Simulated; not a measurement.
# IrLuSr2O6, PBE +U with spin-orbit coupling: a self-consistent calculation at fixed positions

Program: an electronic-structure code (development build), plane waves with its own PAW datasets. The cell is a known structure type with other elements put in, at an estimated volume. It was generated, and needn't be a real material.

## Input

Lengths are in Å, energies in eV and positions fractional. Keys for the starting density, mixing and convergence are left out.

```yaml
crystal:
  lattice:
    - [0.0, 4.18012665, 4.18012665]
    - [4.18012665, 0.0, 4.18012665]
    - [4.18012665, 4.18012665, 0.0]
  atoms:
    - { symbol: Ir, position: [0.0, 0.0, 0.0] }
    - { symbol: Lu, position: [0.5, 0.5, 0.5] }
    - { symbol: Sr, position: [0.25, 0.25, 0.25] }
    - { symbol: Sr, position: [0.75, 0.75, 0.75] }
    - { symbol: O, position: [0.763149922, 0.236850078, 0.236850078] }
    - { symbol: O, position: [0.236850078, 0.763149922, 0.763149922] }
    - { symbol: O, position: [0.236850078, 0.763149922, 0.236850078] }
    - { symbol: O, position: [0.763149922, 0.236850078, 0.763149922] }
    - { symbol: O, position: [0.236850078, 0.236850078, 0.763149922] }
    - { symbol: O, position: [0.763149922, 0.763149922, 0.236850078] }
kpoints:
  mp_grid: { grid: [4, 4, 4], shift: [0.0, 0.0, 0.0] }
magnetization:
  noncollinear: true
  spin_orbit: true
scf:
  occupations: { method: fermi_dirac, width: 0.0739 }
hamiltonian:
  pseudopotentials: { kind: paw_fr }
  xc: pbe
  hubbard:
    projectors: all-electron-ortho-atomic
    sites: [{ species: Ir, l: d, u_eff: 2.96 }]
basis:
  ecutwfc: 420
```

## Result

- Free energy: -37217.2504 eV per cell, -3721.7250 eV per atom (its zero depends on the PAW datasets)
- Energy extrapolated to zero smearing: -37217.2439 eV per cell
- Valence electrons: 98
- k-points at the start of the run: 8
- Spin: spinor wavefunctions, with every site's spin moment under 0.01 μB

Electrons near each atom are the smooth valence density's integral over a sphere (radii in Å: Ir 1.40, Lu 1.40, Sr 1.40, O 0.95). The spheres may overlap, only waves up to 11 Å⁻¹ are summed, and the values aren't ionic charges.

| Atom | Electrons |
|---|---|
| Ir 1 | 16.51 |
| Lu 2 | 23.20 |
| Sr 3 | 7.93 |
| Sr 4 | 7.93 |
| O 5 | 5.68 |
| O 6 | 5.68 |
| O 7 | 5.68 |
| O 8 | 5.68 |
| O 9 | 5.68 |
| O 10 | 5.68 |

Eigenvalues of the Hubbard occupation matrices (spin and orbital together):

- Ir 1 5d: 0.47 0.47 0.47 0.47 0.48 0.48 0.98 0.98 0.98 0.98

Long-wave Fourier components of the smooth valence density, as the integral over the cell of the density times exp(-iG·r), in electrons:

| h k l | d, Å | Re | Im |
|---|---|---|---|
| 0 0 1 | 4.827 | -5.04 | 0.00 |
| 0 1 0 | 4.827 | -5.04 | 0.00 |
| 1 0 0 | 4.827 | -5.04 | 0.00 |
| 1 1 1 | 4.827 | -5.04 | 0.00 |
| 0 1 1 | 4.180 | 30.5 | 0.00 |
| 1 0 1 | 4.180 | 30.5 | 0.00 |
| 1 1 0 | 4.180 | 30.5 | 0.00 |
| 0 1 -1 | 2.956 | 26.9 | 0.00 |
| 1 0 -1 | 2.956 | 26.9 | 0.00 |
| 1 1 2 | 2.956 | 26.9 | 0.00 |
| 1 2 1 | 2.956 | 26.9 | 0.00 |
| 1 -1 0 | 2.956 | 26.9 | 0.00 |
| 2 1 1 | 2.956 | 26.9 | 0.00 |
| 0 1 2 | 2.521 | -7.98 | 0.00 |

This state isn't known to be the ground state.
